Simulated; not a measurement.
# Ag4Cd4, PBEsol with spin-orbit coupling: a self-consistent calculation at fixed positions

Program: an electronic-structure code (development build), plane waves with its own PAW datasets. The cell is strained, with displaced atoms. It was generated, and needn't be a real material.

## Input

Lengths are in Å, energies in eV and positions fractional. Keys for the starting density, mixing and convergence are left out.

```yaml
crystal:
  lattice:
    - [3.100102, -0.067459, -3.404832]
    - [-0.100218, 6.611928, 0.034701]
    - [3.032333, -0.032759, 3.337063]
  atoms:
    - { symbol: Ag, position: [0.993719, 0.008653, 0.025847] }
    - { symbol: Ag, position: [0.967899, 0.488942, 0.984105] }
    - { symbol: Ag, position: [0.518348, 0.983875, 0.497467] }
    - { symbol: Ag, position: [0.522069, 0.45562, 0.536529] }
    - { symbol: Cd, position: [0.993952, 0.241775, 0.550121] }
    - { symbol: Cd, position: [0.010185, 0.747584, 0.502179] }
    - { symbol: Cd, position: [0.491843, 0.277657, 0.974479] }
    - { symbol: Cd, position: [0.537955, 0.748747, 0.9737] }
kpoints:
  mp_grid: { grid: [4, 3, 4], shift: [0.5, 0.5, 0.0] }
magnetization:
  noncollinear: true
  spin_orbit: true
scf:
  occupations: { method: cold, width: 0.0133 }
hamiltonian:
  pseudopotentials: { kind: paw_fr }
  xc: pbesol
basis:
  ecutwfc: 420
```

## Result

- Free energy: -62843.9620 eV per cell, -7855.4952 eV per atom (its zero depends on the PAW datasets)
- Energy extrapolated to zero smearing: -62843.9620 eV per cell
- Valence electrons: 156
- k-points at the start of the run: 24
- Spin: spinor wavefunctions, with every site's spin moment under 0.01 μB

Electrons near each atom are the smooth valence density's integral over a sphere (radii in Å: Ag 1.40, Cd 1.40). The spheres may overlap, only waves up to 11 Å⁻¹ are summed, and the values aren't ionic charges.

| Atom | Electrons |
|---|---|
| Ag 1 | 18.20 |
| Ag 2 | 18.31 |
| Ag 3 | 18.19 |
| Ag 4 | 18.39 |
| Cd 5 | 19.03 |
| Cd 6 | 18.87 |
| Cd 7 | 19.12 |
| Cd 8 | 18.93 |

Long-wave Fourier components of the smooth valence density, as its integral over the cell times exp(-iG·r), in electrons:

| h k l | d, Å | Re | Im |
|---|---|---|---|
| 0 1 0 | 6.609 | -2.02 | -4.85 |
| 1 0 0 | 4.583 | 0.37 | 10.4 |
| 0 0 1 | 4.488 | 0.50 | 13.0 |
| 1 -1 0 | 3.820 | 5.35 | -3.37 |
| 0 1 -1 | 3.742 | -9.51 | 7.46 |
| 1 1 0 | 3.714 | 0.87 | -1.53 |
| 0 1 1 | 3.685 | 1.10 | -7.23 |
| 1 0 -1 | 3.370 | -1.64 | 6.58 |
| 0 2 0 | 3.305 | -4.89 | 13.0 |
| 1 0 1 | 3.065 | -4.01 | -0.73 |
| 1 -1 -1 | 3.014 | 10.6 | 1.72 |
| 1 1 -1 | 2.990 | -6.28 | -5.80 |
| 1 -1 1 | 2.814 | 5.43 | 2.80 |
| 1 1 1 | 2.748 | 1.41 | -5.57 |

This state isn't known to be the ground state.
